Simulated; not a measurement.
# Gd2S4Sr3AlF6, PBE: a self-consistent calculation at fixed positions

Program: an electronic-structure code (development build), plane waves with its own PAW datasets. The cell is a stack of two films. It was generated, and needn't be a real material.

## Input

Lengths are in Å, energies in eV and positions fractional. Keys for the starting density, mixing and convergence are left out.

```yaml
crystal:
  lattice:
    - [5.816435, 0.001273, -0.00314]
    - [2.90932, 5.039402, 0.000744]
    - [-0.005451, 0.004638, 10.073988]
  atoms:
    - { symbol: Gd, position: [0.592228, 0.031677, 0.22213] }
    - { symbol: Gd, position: [0.947775, 0.362675, 0.343662] }
    - { symbol: S, position: [0.135628, 0.520069, 0.079209] }
    - { symbol: S, position: [0.265609, 0.693484, 0.272371] }
    - { symbol: S, position: [0.138355, 0.022324, 0.070778] }
    - { symbol: S, position: [0.63019, 0.50935, 0.072672] }
    - { symbol: Sr, position: [0.68646, 0.94634, 0.933899] }
    - { symbol: Sr, position: [0.694516, 0.966, 0.542192] }
    - { symbol: Sr, position: [0.387548, 0.637491, 0.790886] }
    - { symbol: Al, position: [0.033639, 0.286831, 0.685954] }
    - { symbol: F, position: [0.186912, 0.01219, 0.556583] }
    - { symbol: F, position: [0.913391, 0.587043, 0.798676] }
    - { symbol: F, position: [0.733384, 0.447502, 0.555739] }
    - { symbol: F, position: [0.336164, 0.137714, 0.800036] }
    - { symbol: F, position: [0.886323, 0.166239, 0.795031] }
    - { symbol: F, position: [0.179931, 0.421248, 0.558547] }
kpoints:
  mp_grid: { grid: [4, 4, 2], shift: [0.0, 0.0, 0.5] }
magnetization:
  spin_polarized: false
scf:
  occupations: { method: fermi_dirac }
  lower_state_search: "off"
hamiltonian:
  pseudopotentials: { kind: paw }
  xc: pbe
basis:
  ecutwfc: 420
```

## Result

- Free energy: -38293.4200 eV per cell, -2393.3387 eV per atom (its zero depends on the PAW datasets)
- Energy extrapolated to zero smearing: -38292.5100 eV per cell
- Valence electrons: 135
- k-points at the start of the run: 16
- Spin: not polarised

Electrons near each atom are the smooth valence density's integral over a sphere (radii in Å: Gd 1.40, S 1.32, Sr 1.40, Al 1.40, F 0.96). The spheres may overlap, only waves up to 11 Å⁻¹ are summed, and the values aren't ionic charges.

| Atom | Electrons |
|---|---|
| Gd 1 | 15.89 |
| Gd 2 | 15.82 |
| S 3 | 5.20 |
| S 4 | 5.14 |
| S 5 | 5.18 |
| S 6 | 5.21 |
| Sr 7 | 8.23 |
| Sr 8 | 8.03 |
| Sr 9 | 7.96 |
| Al 10 | 3.76 |
| F 11 | 6.71 |
| F 12 | 6.75 |
| F 13 | 6.72 |
| F 14 | 6.76 |
| F 15 | 6.77 |
| F 16 | 6.72 |

Long-wave Fourier components of the smooth valence density, as its integral over the cell times exp(-iG·r), in electrons:

| h k l | d, Å | Re | Im |
|---|---|---|---|
| 0 0 1 | 10.074 | -4.39 | -0.11 |
| 0 1 0 | 5.039 | 4.04 | -14.2 |
| 1 1 0 | 5.038 | -17.9 | -8.06 |
| 0 0 2 | 5.037 | -12.5 | 1.33 |
| 1 0 0 | 5.037 | 6.37 | 9.50 |
| 0 1 1 | 4.508 | 4.05 | 7.80 |
| 1 0 -1 | 4.508 | -16.5 | -2.04 |
| 1 1 -1 | 4.507 | -0.64 | 5.83 |
| 1 1 1 | 4.505 | 5.22 | 16.7 |
| 0 1 -1 | 4.505 | 11.3 | 13.0 |
| 1 0 1 | 4.502 | -5.25 | 3.18 |
| 1 0 -2 | 3.564 | 10.5 | -9.75 |
| 0 1 2 | 3.564 | 1.09 | -1.52 |
| 1 1 -2 | 3.563 | -3.83 | 1.83 |

This state isn't known to be the ground state.
